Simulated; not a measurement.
# Cu10Ga6, PBE: a self-consistent calculation at fixed positions

Program: an electronic-structure code (development build), plane waves with its own PAW datasets. The cell is a known structure type with other elements put in, then strained and with its atoms displaced. It was generated, and needn't be a real material.

## Input

Lengths are in Å, energies in eV and positions fractional. Keys for the starting density, mixing and convergence are left out.

```yaml
crystal:
  lattice:
    - [3.454279, 5.988253, -0.036361]
    - [-3.44433, 5.982509, -0.042905]
    - [0.004556, -0.031859, 4.739076]
  atoms:
    - { symbol: Cu, position: [0.338599, 0.351885, 0.986979] }
    - { symbol: Cu, position: [0.583383, 0.728436, 0.493662] }
    - { symbol: Cu, position: [0.62104, 0.6409, 0.012583] }
    - { symbol: Cu, position: [0.345942, 0.354813, 0.497588] }
    - { symbol: Cu, position: [0.257237, 0.9517, 0.754246] }
    - { symbol: Cu, position: [0.984722, 0.272227, 0.211735] }
    - { symbol: Cu, position: [0.803544, 0.1876, 0.767755] }
    - { symbol: Cu, position: [0.763895, 0.019635, 0.232813] }
    - { symbol: Cu, position: [0.032388, 0.750748, 0.74998] }
    - { symbol: Cu, position: [0.258886, 0.737006, 0.209386] }
    - { symbol: Ga, position: [0.635669, 0.971093, 0.816807] }
    - { symbol: Ga, position: [0.966502, 0.609578, 0.232415] }
    - { symbol: Ga, position: [0.394211, 0.632666, 0.768834] }
    - { symbol: Ga, position: [0.330297, 0.021256, 0.234887] }
    - { symbol: Ga, position: [0.992597, 0.394743, 0.799282] }
    - { symbol: Ga, position: [0.578413, 0.444334, 0.249239] }
kpoints:
  mp_grid: { grid: [3, 3, 4], shift: [0.0, 0.5, 0.0] }
magnetization:
  spin_polarized: false
scf:
  occupations: { method: fermi_dirac }
  lower_state_search: "off"
hamiltonian:
  pseudopotentials: { kind: paw }
  xc: pbe
basis:
  ecutwfc: 420
```

## Result

- Free energy: -88940.9878 eV per cell, -5558.8117 eV per atom (its zero depends on the PAW datasets)
- Energy extrapolated to zero smearing: -88940.9353 eV per cell
- Valence electrons: 268
- k-points at the start of the run: 19
- Spin: not polarised

Electrons near each atom are the smooth valence density's integral over a sphere (radii in Å: Cu 1.40, Ga 1.40). The spheres may overlap, only waves up to 11 Å⁻¹ are summed, and the values aren't ionic charges.

| Atom | Electrons |
|---|---|
| Cu 1 | 19.07 |
| Cu 2 | 19.34 |
| Cu 3 | 20.05 |
| Cu 4 | 18.88 |
| Cu 5 | 19.31 |
| Cu 6 | 19.15 |
| Cu 7 | 18.65 |
| Cu 8 | 18.64 |
| Cu 9 | 18.89 |
| Cu 10 | 19.24 |
| Ga 11 | 12.49 |
| Ga 12 | 12.52 |
| Ga 13 | 13.95 |
| Ga 14 | 12.68 |
| Ga 15 | 12.54 |
| Ga 16 | 13.43 |

Long-wave Fourier components of the smooth valence density, as its integral over the cell times exp(-iG·r), in electrons:

| h k l | d, Å | Re | Im |
|---|---|---|---|
| 1 1 0 | 5.985 | 14.3 | -7.34 |
| 1 0 0 | 5.981 | -16.6 | -11.5 |
| 0 1 0 | 5.973 | -11.6 | 13.0 |
| 0 0 1 | 4.739 | 23.8 | -1.27 |
| 1 1 -1 | 3.740 | 10.2 | -9.03 |
| 0 1 -1 | 3.727 | 2.30 | -16.0 |
| 1 0 -1 | 3.723 | 2.17 | -0.81 |
| 1 0 1 | 3.705 | 12.2 | 8.50 |
| 0 1 1 | 3.697 | -11.9 | 6.46 |
| 1 1 1 | 3.691 | -2.08 | 1.62 |
| 2 1 0 | 3.456 | -2.05 | 8.12 |
| 1 2 0 | 3.451 | 20.6 | 9.14 |
| 1 -1 0 | 3.449 | 0.91 | 29.2 |
| 2 2 0 | 2.993 | -48.7 | -1.93 |

This state isn't known to be the ground state.
